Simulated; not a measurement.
# CuO2Ca2Cl2, PBE: a self-consistent calculation at fixed positions

Program: an electronic-structure code (development build), plane waves with its own PAW datasets. The cell is a known structure type with other elements put in, then strained and with its atoms displaced. It was generated, and needn't be a real material.

## Input

Lengths are in Å, energies in eV and positions fractional. Keys for the starting density, mixing and convergence are left out.

```yaml
crystal:
  lattice:
    - [0.011038, 3.684564, 0.003135]
    - [3.712226, 0.011038, 0.008531]
    - [1.842628, 1.840817, -7.917903]
  atoms:
    - { symbol: Cu, position: [0.987604, 0.007454, 7.9e-05] }
    - { symbol: O, position: [0.508376, 0.990401, 0.002114] }
    - { symbol: O, position: [0.997885, 0.516091, 0.997251] }
    - { symbol: Ca, position: [0.396611, 0.400819, 0.175723] }
    - { symbol: Ca, position: [0.606929, 0.595946, 0.8187] }
    - { symbol: Cl, position: [0.167317, 0.165368, 0.659582] }
    - { symbol: Cl, position: [0.835288, 0.831868, 0.332191] }
kpoints:
  mp_grid: { grid: [5, 5, 3], shift: [0.5, 0.0, 0.0] }
magnetization:
  spin_polarized: false
scf:
  occupations: { method: fermi_dirac }
  lower_state_search: "off"
hamiltonian:
  pseudopotentials: { kind: paw }
  xc: pbe
basis:
  ecutwfc: 420
```

## Result

- Free energy: -13561.0800 eV per cell, -1937.2971 eV per atom (its zero depends on the PAW datasets)
- Energy extrapolated to zero smearing: -13561.0657 eV per cell
- Valence electrons: 65
- k-points at the start of the run: 38
- Spin: not polarised

Electrons near each atom are the smooth valence density's integral over a sphere (radii in Å: Cu 1.40, O 0.95, Ca 1.40, Cl 1.28). The spheres may overlap, only waves up to 11 Å⁻¹ are summed, and the values aren't ionic charges.

| Atom | Electrons |
|---|---|
| Cu 1 | 20.08 |
| O 2 | 5.83 |
| O 3 | 5.81 |
| Ca 4 | 8.70 |
| Ca 5 | 8.67 |
| Cl 6 | 6.26 |
| Cl 7 | 6.27 |

Long-wave Fourier components of the smooth valence density, as its integral over the cell times exp(-iG·r), in electrons:

| h k l | d, Å | Re | Im |
|---|---|---|---|
| 0 0 1 | 7.924 | 30.9 | -0.03 |
| 0 0 2 | 3.962 | 13.4 | -0.51 |
| 0 1 0 | 3.618 | 9.40 | 0.00 |
| 0 1 1 | 3.611 | 8.53 | -0.25 |
| 1 0 0 | 3.590 | 9.75 | 1.61 |
| 1 0 1 | 3.587 | 8.15 | 1.68 |
| 0 1 -1 | 3.044 | 9.09 | 0.30 |
| 0 1 2 | 3.030 | 7.91 | -0.65 |
| 1 0 -1 | 3.024 | 9.61 | 1.46 |
| 1 0 2 | 3.020 | 7.35 | 1.39 |
| 0 0 3 | 2.641 | 17.6 | -0.05 |
| 1 1 1 | 2.623 | 20.9 | 1.03 |
| 1 -1 0 | 2.607 | 20.8 | 1.38 |
| 1 1 0 | 2.493 | 5.66 | 0.72 |

This state isn't known to be the ground state.
